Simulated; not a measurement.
# Sr2H2Ge2Ga2, a composed functional: a self-consistent calculation at fixed positions

Program: an electronic-structure code (development build), plane waves with its own PAW datasets. The cell is a known structure type with other elements put in, at an estimated volume, with no exact symmetry. It was generated, and needn't be a real material.

## Input

Lengths are in Å, energies in eV and positions fractional. Keys for the starting density, mixing and convergence are left out.

```yaml
crystal:
  lattice:
    - [4.18616037, -0.12517298, -4.87973535]
    - [-2.07176258, 3.61599946, 0.11021989]
    - [4.08955143, 0.11862625, 4.79764891]
  atoms:
    - { symbol: Sr, position: [0.004859, 0.977413, 0.990396] }
    - { symbol: Sr, position: [0.511654, 0.993174, 0.499631] }
    - { symbol: H, position: [0.375397, 0.317431, 0.282106] }
    - { symbol: H, position: [0.880008, 0.353395, 0.79569] }
    - { symbol: Ge, position: [0.456479, 0.666432, 0.877388] }
    - { symbol: Ge, position: [0.947333, 0.684368, 0.375106] }
    - { symbol: Ga, position: [0.060095, 0.364598, 0.61685] }
    - { symbol: Ga, position: [0.539118, 0.298554, 0.105708] }
kpoints:
  mp_grid: { grid: [2, 3, 2], shift: [0, 0, 0] }
magnetization:
  spin_polarized: false
scf:
  occupations: { method: fermi_dirac }
hamiltonian:
  pseudopotentials: { kind: paw }
  xc:
    exchange: pbe
    correlation: pbe
    exx: { coeff: 0.358, omega: 0.307 }
basis:
  ecutwfc: 420
```

## Result

The hybrid ran on the mesh above. Its free energy and density were then corrected to a 3×5×3 mesh, by adding the change that a PBE run showed between the two meshes.

- Free energy: -23291.3227 eV per cell, -2911.4153 eV per atom (its zero depends on the PAW datasets)
- Valence electrons: 76
- k-points at the start of the run: 8
- Spin: not polarised

Electrons near each atom are the smooth valence density's integral over a sphere (radii in Å: Sr 1.40, H 0.66, Ge 1.40, Ga 1.40). The spheres may overlap, only waves up to 11 Å⁻¹ are summed, and the values aren't ionic charges.

| Atom | Electrons |
|---|---|
| Sr 1 | 8.12 |
| Sr 2 | 8.09 |
| H 3 | 0.70 |
| H 4 | 0.70 |
| Ge 5 | 13.17 |
| Ge 6 | 13.10 |
| Ga 7 | 12.28 |
| Ga 8 | 12.34 |

Long-wave Fourier components of the smooth valence density, as its integral over the cell times exp(-iG·r), in electrons:

| h k l | d, Å | Re | Im |
|---|---|---|---|
| 0 0 1 | 5.784 | 0.70 | 0.92 |
| 1 0 0 | 5.742 | -0.61 | -0.44 |
| 1 0 -1 | 4.833 | -26.2 | 0.51 |
| 1 -1 0 | 3.900 | -1.07 | -1.40 |
| 0 1 -1 | 3.752 | 2.12 | 1.42 |
| 0 1 0 | 3.611 | -8.98 | 1.89 |
| 1 -1 1 | 3.591 | -11.5 | -2.49 |
| 1 0 1 | 3.589 | -10.3 | -1.04 |
| 1 -1 -1 | 2.965 | 38.6 | 0.03 |
| 1 0 -2 | 2.948 | 0.26 | -0.23 |
| 2 -1 0 | 2.942 | 12.1 | -3.56 |
| 2 0 -1 | 2.931 | -0.25 | 0.93 |
| 0 0 2 | 2.892 | 10.8 | 2.70 |
| 2 0 0 | 2.871 | 38.6 | 0.91 |

This state isn't known to be the ground state.
